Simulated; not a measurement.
# HC, a composed functional: a self-consistent calculation at fixed positions

Program: an electronic-structure code (development build), plane waves with its own PAW datasets. The cell is a known structure type with other elements put in, then strained and with its atoms displaced. It was generated, and needn't be a real material.

## Input

Lengths are in Å, energies in eV and positions fractional. Keys for the starting density, mixing and convergence are left out.

```yaml
crystal:
  lattice:
    - [2.422552, 0.026898, -0.001796]
    - [-1.187982, 2.020824, -0.044873]
    - [-0.001761, -0.05181, 2.523621]
  atoms:
    - { symbol: H, position: [0.995213, 0.984423, 4.6e-05] }
    - { symbol: C, position: [0.671883, 0.345102, 0.49124] }
kpoints:
  mp_grid: { grid: [8, 9, 7], shift: [0.5, 0.5, 0.0] }
magnetization:
  spin_polarized: false
scf:
  occupations: { method: fermi_dirac }
  lower_state_search: "off"
hamiltonian:
  pseudopotentials: { kind: paw }
  xc: { exchange: rpbe, correlation: pbe }
basis:
  ecutwfc: 420
```

## Result

- Free energy: -262.6289 eV per cell, -131.3144 eV per atom (its zero depends on the PAW datasets)
- Energy extrapolated to zero smearing: -262.6213 eV per cell
- Valence electrons: 5
- k-points at the start of the run: 252
- Spin: not polarised

Electrons near each atom are the smooth valence density's integral over a sphere (radii in Å: H 0.66, C 1.06). The spheres may overlap, only waves up to 11 Å⁻¹ are summed, and the values aren't ionic charges.

| Atom | Electrons |
|---|---|
| H 1 | 0.51 |
| C 2 | 3.19 |

Long-wave Fourier components of the smooth valence density, as the integral over the cell of the density times exp(-iG·r), in electrons:

| h k l | d, Å | Re | Im |
|---|---|---|---|
| 0 0 1 | 2.522 | -1.22 | -0.09 |
| 1 0 0 | 2.102 | -0.21 | 1.07 |
| 1 -1 0 | 2.060 | -0.18 | -1.04 |
| 0 1 0 | 2.033 | -0.28 | -0.87 |
| 1 0 -1 | 1.633 | 0.46 | -0.50 |
| 0 1 -1 | 1.617 | 0.54 | 0.47 |
| 1 -1 1 | 1.612 | 0.43 | 0.47 |
| 1 0 1 | 1.597 | 0.46 | -0.42 |
| 1 -1 -1 | 1.579 | 0.44 | 0.40 |
| 0 1 1 | 1.550 | 0.40 | 0.40 |
| 0 0 2 | 1.261 | 0.24 | 0.02 |
| 2 -1 0 | 1.211 | 0.24 | 0.00 |
| 1 1 0 | 1.194 | 0.21 | 0.00 |
| 1 -2 0 | 1.171 | 0.19 | -0.01 |

This state isn't known to be the ground state.
